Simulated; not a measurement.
# H3LiTm, PBE +U: a self-consistent calculation at fixed positions

Program: an electronic-structure code (development build), plane waves with its own PAW datasets. The cell is a known structure type with other elements put in, at an estimated volume. It was generated, and needn't be a real material.

## Input

Lengths are in Å, energies in eV and positions fractional. Keys for the starting density, mixing and convergence are left out.

```yaml
crystal:
  lattice:
    - [3.582862, 0.0, 0.0]
    - [0.0, 3.582862, 0.0]
    - [0.0, 0.0, 3.582862]
  atoms:
    - { symbol: H, position: [0.5, 0.0, 0.0] }
    - { symbol: H, position: [0.0, 0.5, 0.0] }
    - { symbol: H, position: [0.0, 0.0, 0.5] }
    - { symbol: Li, position: [0.0, 0.0, 0.0] }
    - { symbol: Tm, position: [0.5, 0.5, 0.5] }
kpoints:
  mp_grid: { grid: [5, 5, 5], shift: [0.0, 0.0, 0.0] }
magnetization:
  spin_polarized: false
scf:
  occupations: { method: tetrahedron }
hamiltonian:
  pseudopotentials: { kind: paw }
  xc: pbe
  hubbard: { projectors: atomic, sites: [{ species: Tm, l: f, u_eff: 3.72 }] }
basis:
  ecutwfc: 420
```

## Result

- Free energy: -13164.5113 eV per cell, -2632.9023 eV per atom (its zero depends on the PAW datasets)
- Valence electrons: 29
- k-points at the start of the run: 63 (the crystal's symmetry wasn't imposed)
- Spin: not polarised

Electrons near each atom are the smooth valence density's integral over a sphere (radii in Å: H 0.66, Li 1.40, Tm 1.40). The spheres may overlap, only waves up to 11 Å⁻¹ are summed, and the values aren't ionic charges.

| Atom | Electrons |
|---|---|
| H 1 | 0.67 |
| H 2 | 0.67 |
| H 3 | 0.67 |
| Li 4 | 3.51 |
| Tm 5 | 20.90 |

Eigenvalues of the Hubbard occupation matrices (for one spin):

- Tm 5 4f: 0.49 0.99 0.99 0.99 0.99 0.99 1.00

Long-wave Fourier components of the smooth valence density, as its integral over the cell times exp(-iG·r), in electrons:

| h k l | d, Å | Re | Im |
|---|---|---|---|
| 0 0 1 | 3.583 | -14.4 | 0.00 |
| 0 1 0 | 3.583 | -14.4 | 0.00 |
| 1 0 0 | 3.583 | -14.4 | 0.00 |
| 0 1 1 | 2.534 | 15.4 | 0.00 |
| 0 1 -1 | 2.534 | 15.4 | 0.00 |
| 1 0 1 | 2.534 | 15.4 | 0.00 |
| 1 0 -1 | 2.534 | 15.4 | 0.00 |
| 1 1 0 | 2.534 | 15.4 | 0.00 |
| 1 -1 0 | 2.534 | 15.4 | 0.00 |
| 1 1 1 | 2.069 | -12.1 | 0.00 |
| 1 1 -1 | 2.069 | -12.1 | 0.00 |
| 1 -1 1 | 2.069 | -12.1 | 0.00 |
| 1 -1 -1 | 2.069 | -12.1 | 0.00 |
| 0 0 2 | 1.791 | 13.0 | 0.00 |

This state isn't known to be the ground state.
